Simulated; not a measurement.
# PbPd2Y, a composed functional: a self-consistent calculation at fixed positions

Program: an electronic-structure code (development build), plane waves with its own PAW datasets. The cell is disordered. It was generated, and needn't be a real material.

## Input

Lengths are in Å, energies in eV and positions fractional. Keys for the starting density, mixing and convergence are left out.

```yaml
crystal:
  lattice:
    - [4.830351, 0.498122, -0.342057]
    - [-0.498925, 3.882138, 0.038283]
    - [0.04695, -0.023705, 4.659758]
  atoms:
    - { symbol: Pb, position: [0.347043, 0.392667, 0.664572] }
    - { symbol: Pd, position: [0.870332, 0.760251, 0.664217] }
    - { symbol: Pd, position: [0.238869, 0.876686, 0.265487] }
    - { symbol: "Y", position: [0.742654, 0.291889, 0.174406] }
kpoints:
  mp_grid: { grid: [4, 5, 4], shift: [0.5, 0.0, 0.5] }
magnetization:
  spin_polarized: false
scf:
  occupations: { method: cold, width: 0.1084 }
  lower_state_search: "off"
hamiltonian:
  pseudopotentials: { kind: paw }
  xc: { exchange: r2scan, correlation: pbesol }
basis:
  ecutwfc: 500
```

## Result

- Free energy: -29791.6849 eV per cell, -7447.9212 eV per atom (its zero depends on the PAW datasets)
- Energy extrapolated to zero smearing: -29791.6827 eV per cell
- Valence electrons: 61
- k-points at the start of the run: 40
- Spin: not polarised

Electrons near each atom are the smooth valence density's integral over a sphere (radii in Å: Pb 1.40, Pd 1.40, Y 1.40). The spheres may overlap, only waves up to 11 Å⁻¹ are summed, and the values aren't ionic charges.

| Atom | Electrons |
|---|---|
| Pb 1 | 12.19 |
| Pd 2 | 17.33 |
| Pd 3 | 17.36 |
| Y 4 | 8.82 |

Long-wave Fourier components of the smooth valence density, as the integral over the cell of the density times exp(-iG·r), in electrons:

| h k l | d, Å | Re | Im |
|---|---|---|---|
| 1 0 0 | 4.857 | 4.93 | -5.07 |
| 0 0 1 | 4.651 | -11.0 | 0.21 |
| 0 1 0 | 3.913 | 1.66 | 11.2 |
| 1 0 -1 | 3.466 | 7.27 | 0.02 |
| 1 0 1 | 3.262 | -11.6 | 5.17 |
| 1 -1 0 | 3.086 | 3.82 | -16.3 |
| 1 1 0 | 3.010 | 5.32 | 7.16 |
| 0 1 1 | 2.997 | -1.16 | -18.3 |
| 0 1 -1 | 2.992 | 3.45 | 4.85 |
| 1 -1 -1 | 2.620 | -3.58 | -19.9 |
| 1 1 -1 | 2.570 | 24.2 | 10.9 |
| 1 -1 1 | 2.525 | -12.8 | 24.2 |
| 1 1 1 | 2.486 | -13.8 | -23.4 |
| 2 0 0 | 2.429 | -16.0 | 13.3 |

This state isn't known to be the ground state.
